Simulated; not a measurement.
# Lu7Te2Au2, r2SCAN: a self-consistent calculation at fixed positions

Program: an electronic-structure code (development build), plane waves with its own PAW datasets. The cell is a known structure type with other elements put in, at an estimated volume. It was generated, and needn't be a real material.

## Input

Lengths are in Å, energies in eV and positions fractional. Keys for the starting density, mixing and convergence are left out.

```yaml
crystal:
  lattice:
    - [-1.946515, 7.612461, 4.735011]
    - [3.893029, 0.0, 0.0]
    - [1.946515, 7.612461, -4.735011]
  atoms:
    - { symbol: Lu, position: [0.0008, 0.0008, 0.9992] }
    - { symbol: Te, position: [0.2673, 0.7673, 0.7327] }
    - { symbol: Lu, position: [0.9094, 0.2657, 0.378] }
    - { symbol: Lu, position: [0.622, 0.2657, 0.0906] }
    - { symbol: Au, position: [0.696, 0.9325, 0.831] }
    - { symbol: Au, position: [0.169, 0.9325, 0.304] }
    - { symbol: Lu, position: [0.3102, 0.6267, 0.0568] }
    - { symbol: Lu, position: [0.9432, 0.6267, 0.6898] }
    - { symbol: Lu, position: [0.2868, 0.4172, 0.4524] }
    - { symbol: Lu, position: [0.5476, 0.4172, 0.7132] }
    - { symbol: Te, position: [0.6611, 0.6611, 0.3389] }
kpoints:
  mp_grid: { grid: [3, 5, 3], shift: [0.0, 0.5, 0.0] }
magnetization:
  spin_polarized: false
scf:
  occupations: { method: fermi_dirac }
  lower_state_search: "off"
hamiltonian:
  pseudopotentials: { kind: paw }
  xc: r2scan
basis:
  ecutwfc: 500
```

## Result

- Free energy: -143532.4155 eV per cell, -13048.4014 eV per atom (its zero depends on the PAW datasets)
- Energy extrapolated to zero smearing: -143532.2971 eV per cell
- Valence electrons: 245
- k-points at the start of the run: 16
- Spin: not polarised

Electrons near each atom are the smooth valence density's integral over a sphere (radii in Å: Lu 1.40, Te 1.40, Au 1.40). The spheres may overlap, only waves up to 11 Å⁻¹ are summed, and the values aren't ionic charges.

| Atom | Electrons |
|---|---|
| Lu 1 | 22.73 |
| Te 2 | 14.32 |
| Lu 3 | 22.82 |
| Lu 4 | 22.82 |
| Au 5 | 18.10 |
| Au 6 | 18.10 |
| Lu 7 | 22.88 |
| Lu 8 | 22.88 |
| Lu 9 | 22.88 |
| Lu 10 | 22.88 |
| Te 11 | 14.32 |

Long-wave Fourier components of the smooth valence density, as its integral over the cell times exp(-iG·r), in electrons:

| h k l | d, Å | Re | Im |
|---|---|---|---|
| 0 0 1 | 8.041 | 5.26 | 1.63 |
| 1 0 0 | 8.041 | 5.26 | -1.63 |
| 1 0 1 | 7.612 | -27.6 | 0.00 |
| 1 0 -1 | 4.735 | 2.95 | 17.0 |
| 1 0 2 | 4.473 | 2.38 | -1.68 |
| 2 0 1 | 4.473 | 2.38 | 1.68 |
| 0 0 2 | 4.021 | -7.16 | 7.01 |
| 2 0 0 | 4.021 | -7.16 | -7.01 |
| 2 0 2 | 3.806 | -8.45 | 0.00 |
| 0 1 1 | 3.772 | 8.39 | 0.00 |
| 1 -1 0 | 3.772 | 8.39 | 0.00 |
| 0 1 0 | 3.601 | -24.0 | 1.53 |
| 1 -1 -1 | 3.601 | -24.0 | 1.53 |
| 0 1 2 | 3.255 | 10.8 | -0.61 |

This state isn't known to be the ground state.
